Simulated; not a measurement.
# TeRu, PBE: a self-consistent calculation at fixed positions

Program: an electronic-structure code (development build), plane waves with its own PAW datasets. The cell is a known structure type with other elements put in, at an estimated volume. It was generated, and needn't be a real material.

## Input

Lengths are in Å, energies in eV and positions fractional. Keys for the starting density, mixing and convergence are left out.

```yaml
crystal:
  lattice:
    - [0.0, 2.883374, 2.883374]
    - [2.883374, 0.0, 2.883374]
    - [2.883374, 2.883374, 0.0]
  atoms:
    - { symbol: Te, position: [0.0, 0.0, 0.0] }
    - { symbol: Ru, position: [0.5, 0.5, 0.5] }
kpoints:
  mp_grid: { grid: [5, 5, 5], shift: [0.0, 0.0, 0.0] }
magnetization:
  spin_polarized: false
scf:
  occupations: { method: fermi_dirac, width: 0.0553 }
  lower_state_search: "off"
hamiltonian:
  pseudopotentials: { kind: paw }
  xc: pbe
basis:
  ecutwfc: 420
```

## Result

- Free energy: -12857.2464 eV per cell, -6428.6232 eV per atom (its zero depends on the PAW datasets)
- Energy extrapolated to zero smearing: -12857.2186 eV per cell
- Valence electrons: 32
- k-points at the start of the run: 10
- Spin: not polarised

Electrons near each atom are the smooth valence density's integral over a sphere (radii in Å: Te 1.40, Ru 1.40). The spheres may overlap, only waves up to 11 Å⁻¹ are summed, and the values aren't ionic charges.

| Atom | Electrons |
|---|---|
| Te 1 | 14.04 |
| Ru 2 | 14.85 |

Long-wave Fourier components of the smooth valence density, as its integral over the cell times exp(-iG·r), in electrons:

| h k l | d, Å | Re | Im |
|---|---|---|---|
| 0 0 1 | 3.329 | -0.39 | 0.00 |
| 0 1 0 | 3.329 | -0.39 | 0.00 |
| 1 0 0 | 3.329 | -0.39 | 0.00 |
| 1 1 1 | 3.329 | -0.39 | 0.00 |
| 0 1 1 | 2.883 | 18.2 | 0.00 |
| 1 0 1 | 2.883 | 18.2 | 0.00 |
| 1 1 0 | 2.883 | 18.2 | 0.00 |
| 0 1 -1 | 2.039 | 12.2 | 0.00 |
| 1 0 -1 | 2.039 | 12.2 | 0.00 |
| 1 1 2 | 2.039 | 12.2 | 0.00 |
| 1 2 1 | 2.039 | 12.2 | 0.00 |
| 1 -1 0 | 2.039 | 12.2 | 0.00 |
| 2 1 1 | 2.039 | 12.2 | 0.00 |
| 0 1 2 | 1.739 | 0.44 | 0.00 |

This state isn't known to be the ground state.
